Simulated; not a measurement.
# Ge4Au4, r2SCAN: a self-consistent calculation at fixed positions

Program: an electronic-structure code (development build), plane waves with its own PAW datasets. The cell is a known structure type with other elements put in, then strained and with its atoms displaced. It was generated, and needn't be a real material.

## Input

Lengths are in Å, energies in eV and positions fractional. Keys for the starting density, mixing and convergence are left out.

```yaml
crystal:
  lattice:
    - [6.63413, 0.074429, 0.158677]
    - [0.039643, 3.610731, 0.0144]
    - [0.122695, 0.020906, 5.218057]
  atoms:
    - { symbol: Ge, position: [0.091939, 0.23951, 0.825976] }
    - { symbol: Ge, position: [0.496814, 0.792239, 0.340675] }
    - { symbol: Ge, position: [0.552947, 0.326633, 0.658296] }
    - { symbol: Ge, position: [0.884829, 0.760735, 0.240559] }
    - { symbol: Au, position: [0.164115, 0.255307, 0.384826] }
    - { symbol: Au, position: [0.291362, 0.736993, 0.852018] }
    - { symbol: Au, position: [0.694742, 0.266213, 0.13675] }
    - { symbol: Au, position: [0.863588, 0.707197, 0.616192] }
kpoints:
  mp_grid: { grid: [3, 5, 4], shift: [0.5, 0.0, 0.5] }
magnetization:
  spin_polarized: false
scf:
  occupations: { method: fermi_dirac, width: 0.0217 }
  lower_state_search: "off"
hamiltonian:
  pseudopotentials: { kind: paw }
  xc: r2scan
basis:
  ecutwfc: 500
```

## Result

- Free energy: -69855.9471 eV per cell, -8731.9934 eV per atom (its zero depends on the PAW datasets)
- Energy extrapolated to zero smearing: -69855.9458 eV per cell
- Valence electrons: 132
- k-points at the start of the run: 30
- Spin: not polarised

Electrons near each atom are the smooth valence density's integral over a sphere (radii in Å: Ge 1.40, Au 1.40). The spheres may overlap, only waves up to 11 Å⁻¹ are summed, and the values aren't ionic charges.

| Atom | Electrons |
|---|---|
| Ge 1 | 13.84 |
| Ge 2 | 13.41 |
| Ge 3 | 13.33 |
| Ge 4 | 14.63 |
| Au 5 | 18.11 |
| Au 6 | 18.33 |
| Au 7 | 18.40 |
| Au 8 | 18.59 |

Long-wave Fourier components of the smooth valence density, as its integral over the cell times exp(-iG·r), in electrons:

| h k l | d, Å | Re | Im |
|---|---|---|---|
| 1 0 0 | 6.627 | 5.16 | 3.16 |
| 0 0 1 | 5.213 | -10.8 | -0.61 |
| 1 0 1 | 4.195 | 14.2 | 0.05 |
| 1 0 -1 | 4.007 | -16.8 | -5.15 |
| 0 1 0 | 3.610 | -7.19 | 0.37 |
| 2 0 0 | 3.314 | -5.03 | -5.57 |
| 1 1 0 | 3.200 | -3.94 | -3.51 |
| 1 -1 0 | 3.141 | 6.18 | -4.03 |
| 0 1 1 | 2.978 | 2.50 | -12.1 |
| 0 1 -1 | 2.958 | 2.73 | 3.14 |
| 2 0 1 | 2.858 | -15.2 | -0.99 |
| 1 1 1 | 2.763 | 21.4 | 8.65 |
| 2 0 -1 | 2.739 | -11.9 | -4.14 |
| 1 -1 1 | 2.710 | -14.5 | 3.44 |

This state isn't known to be the ground state.
